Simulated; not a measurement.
# MgZn, PBE: a self-consistent calculation at fixed positions

Program: an electronic-structure code (development build), plane waves with its own PAW datasets. The cell is a known structure type with other elements put in, then strained and with its atoms displaced. It was generated, and needn't be a real material.

## Input

Lengths are in Å, energies in eV and positions fractional. Keys for the starting density, mixing and convergence are left out.

```yaml
crystal:
  lattice:
    - [2.990082, 0.070978, -0.044802]
    - [0.070978, 3.129752, -0.1011]
    - [-0.044802, -0.1011, 3.005752]
  atoms:
    - { symbol: Mg, position: [0.931165, 0.001776, 0.046851] }
    - { symbol: Zn, position: [0.52569, 0.527835, 0.587317] }
kpoints:
  mp_grid: { grid: [6, 6, 6], shift: [0.0, 0.0, 0.0] }
magnetization:
  spin_polarized: false
scf:
  occupations: { method: fermi_dirac }
  lower_state_search: "off"
hamiltonian:
  pseudopotentials: { kind: paw }
  xc: pbe
basis:
  ecutwfc: 420
```

## Result

- Free energy: -5242.2206 eV per cell, -2621.1103 eV per atom (its zero depends on the PAW datasets)
- Energy extrapolated to zero smearing: -5242.2132 eV per cell
- Valence electrons: 22
- k-points at the start of the run: 112
- Spin: not polarised

Electrons near each atom are the smooth valence density's integral over a sphere (radii in Å: Mg 1.40, Zn 1.40). The spheres may overlap, only waves up to 11 Å⁻¹ are summed, and the values aren't ionic charges.

| Atom | Electrons |
|---|---|
| Mg 1 | 9.42 |
| Zn 2 | 11.59 |

Long-wave Fourier components of the smooth valence density, as its integral over the cell times exp(-iG·r), in electrons:

| h k l | d, Å | Re | Im |
|---|---|---|---|
| 0 1 0 | 3.122 | -1.26 | 1.43 |
| 0 0 1 | 3.000 | -0.39 | 2.36 |
| 1 0 0 | 2.987 | -1.87 | 4.37 |
| 0 1 -1 | 2.237 | 12.3 | 4.24 |
| 1 1 0 | 2.208 | 12.0 | 0.22 |
| 1 0 -1 | 2.147 | 10.7 | 6.49 |
| 1 -1 0 | 2.111 | 11.9 | 2.62 |
| 0 1 1 | 2.096 | 10.5 | -6.10 |
| 1 0 1 | 2.088 | 10.7 | -3.45 |
| 1 1 -1 | 1.838 | -1.61 | 2.34 |
| 1 -1 1 | 1.747 | 0.39 | 3.63 |
| 1 1 1 | 1.725 | 1.66 | 4.93 |
| 1 -1 -1 | 1.707 | -0.81 | 0.55 |
| 0 2 0 | 1.561 | 9.48 | -1.83 |

This state isn't known to be the ground state.
